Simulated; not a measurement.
# GaCl2, a composed functional: a self-consistent calculation at fixed positions

Program: an electronic-structure code (development build), plane waves with its own PAW datasets. The system is an isolated atom, molecule or cluster in a periodic box.

## Input

Lengths are in Å, energies in eV and positions fractional. Keys for the starting density, mixing and convergence are left out.

```yaml
crystal:
  lattice:
    - [13.033678, 0.0, 0.0]
    - [0.0, 11.882098, 0.0]
    - [0.0, 0.0, 14.316426]
  atoms:
    - { symbol: Ga, position: [0.434796431, 0.481075946, 0.455480034] }
    - { symbol: Cl, position: [0.565203569, 0.52306429, 0.39583877] }
    - { symbol: Cl, position: [0.458323116, 0.47693571, 0.60416123] }
kpoints:
  mp_grid: { grid: [1, 1, 1], shift: [0.0, 0.0, 0.0] }
magnetization:
  spin_polarized: true
scf:
  occupations: { method: fermi_dirac }
hamiltonian:
  pseudopotentials: { kind: paw }
  xc: { exchange: rpbe, correlation: vwn5 }
basis:
  ecutwfc: 420
```

## Result

- Free energy: -6028.6549 eV per cell, -2009.5516 eV per atom (its zero depends on the PAW datasets)
- Energy extrapolated to zero smearing: -6028.6488 eV per cell
- Valence electrons: 27
- k-points at the start of the run: 1
- Spin: collinear
- Total spin moment of the cell: about -1.0 μB

Electrons near each atom are the smooth valence density's integral over a sphere (radii in Å: Ga 1.40, Cl 1.28). The spheres may overlap, only waves up to 11 Å⁻¹ are summed, and the values aren't ionic charges. The spin moments are the program's own, from other spheres that don't overlap.

| Atom | Electrons | Spin moment, μB |
|---|---|---|
| Ga 1 | 12.33 | -0.12 |
| Cl 2 | 6.37 | -0.09 |
| Cl 3 | 6.22 | -0.12 |

Long-wave Fourier components of the smooth valence density, as its integral over the cell times exp(-iG·r), in electrons:

| h k l | d, Å | Re | Im |
|---|---|---|---|
| 0 0 1 | 14.316 | -22.9 | -3.38 |
| 1 0 0 | 13.034 | -24.3 | -4.00 |
| 0 1 0 | 11.882 | -25.8 | -1.48 |
| 1 0 1 | 9.638 | 22.0 | 6.77 |
| 1 0 -1 | 9.638 | 19.3 | 1.08 |
| 0 1 1 | 9.143 | 22.7 | 4.67 |
| 0 1 -1 | 9.143 | 21.1 | -1.89 |
| 1 1 0 | 8.781 | 22.0 | 5.25 |
| 1 -1 0 | 8.781 | 24.4 | 2.54 |
| 1 1 1 | 7.485 | -20.6 | -7.63 |
| 1 1 -1 | 7.485 | -16.8 | -2.55 |
| 1 -1 1 | 7.485 | -21.3 | -5.54 |
| 1 -1 -1 | 7.485 | -20.2 | 0.45 |
| 0 0 2 | 7.158 | 13.2 | 6.12 |

This state isn't known to be the ground state.
